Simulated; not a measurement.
# Zr2Cr4, PBE +U: a self-consistent calculation at fixed positions

Program: an electronic-structure code (development build), plane waves with its own PAW datasets. The cell is a slab in vacuum. It was generated, and needn't be a real material.

## Input

Lengths are in Å, energies in eV and positions fractional. Keys for the starting density, mixing and convergence are left out.

```yaml
crystal:
  lattice:
    - [5.217452, 0.0, 0.0]
    - [-2.50433, 4.48765, 0.0]
    - [0.0, 0.0, 19.73349619]
  atoms:
    - { symbol: Zr, position: [0.935514, 0.097847, 0.43073969] }
    - { symbol: Zr, position: [0.568055, 0.403194, 0.48642719] }
    - { symbol: Cr, position: [0.566091, 0.904485, 0.56188644], spin: 3.0 }
    - { symbol: Cr, position: [0.100113, 0.402073, 0.56279688], spin: 3.0 }
    - { symbol: Cr, position: [0.087526, 0.877239, 0.56926031], spin: -3.0 }
    - { symbol: Cr, position: [0.285958, 0.73874, 0.46110347], spin: -3.0 }
kpoints:
  mp_grid: { grid: [4, 4, 1], shift: [0.0, 0.5, 0.0] }
magnetization:
  spin_polarized: true
scf:
  occupations: { method: gaussian, width: 0.2461 }
hamiltonian:
  pseudopotentials: { kind: paw }
  xc: pbe
  hubbard:
    sites: [{ species: Cr, l: d, u_eff: 3.91 }]
    projectors: all-electron-ortho-atomic
efield:
  axis: 3
  dipole_correction: true
  amplitude: 0.204
basis:
  ecutwfc: 420
```

## Result

- Free energy: -21863.6170 eV per cell, -3643.9362 eV per atom (its zero depends on the PAW datasets)
- Energy extrapolated to zero smearing: -21863.5137 eV per cell
- Valence electrons: 80
- k-points at the start of the run: 8
- Spin: collinear
- Total spin moment of the cell: about 1.7 μB

Electrons near each atom are the smooth valence density's integral over a sphere (radii in Å: Zr 1.40, Cr 1.40). The spheres may overlap, only waves up to 11 Å⁻¹ are summed, and the values aren't ionic charges. The spin moments are the program's own, from other spheres that don't overlap.

| Atom | Electrons | Spin moment, μB |
|---|---|---|
| Zr 1 | 9.95 | 0.55 |
| Zr 2 | 10.03 | 0.31 |
| Cr 3 | 13.39 | 3.62 |
| Cr 4 | 13.35 | 3.73 |
| Cr 5 | 13.28 | -3.67 |
| Cr 6 | 13.35 | -3.50 |

Long-wave Fourier components of the smooth valence density, as the integral over the cell of the density times exp(-iG·r), in electrons:

| h k l | d, Å | Re | Im |
|---|---|---|---|
| 0 0 1 | 19.733 | -73.9 | 7.07 |
| 0 0 2 | 9.867 | 57.6 | -12.4 |
| 0 0 3 | 6.578 | -35.2 | 14.8 |
| 0 0 4 | 4.933 | 12.0 | -13.7 |
| 1 0 0 | 4.556 | 5.85 | -12.6 |
| 0 1 0 | 4.488 | 7.29 | 9.70 |
| 1 -1 0 | 4.465 | -9.24 | 12.6 |
| 1 0 1 | 4.439 | -2.18 | 13.6 |
| 1 0 -1 | 4.439 | -6.71 | 9.99 |
| 0 1 1 | 4.376 | -8.81 | -7.65 |
| 0 1 -1 | 4.376 | -3.16 | -10.5 |
| 1 -1 1 | 4.355 | 8.74 | -13.3 |
| 1 -1 -1 | 4.355 | 8.90 | -9.37 |
| 1 0 2 | 4.136 | -3.06 | -12.9 |

This state isn't known to be the ground state.
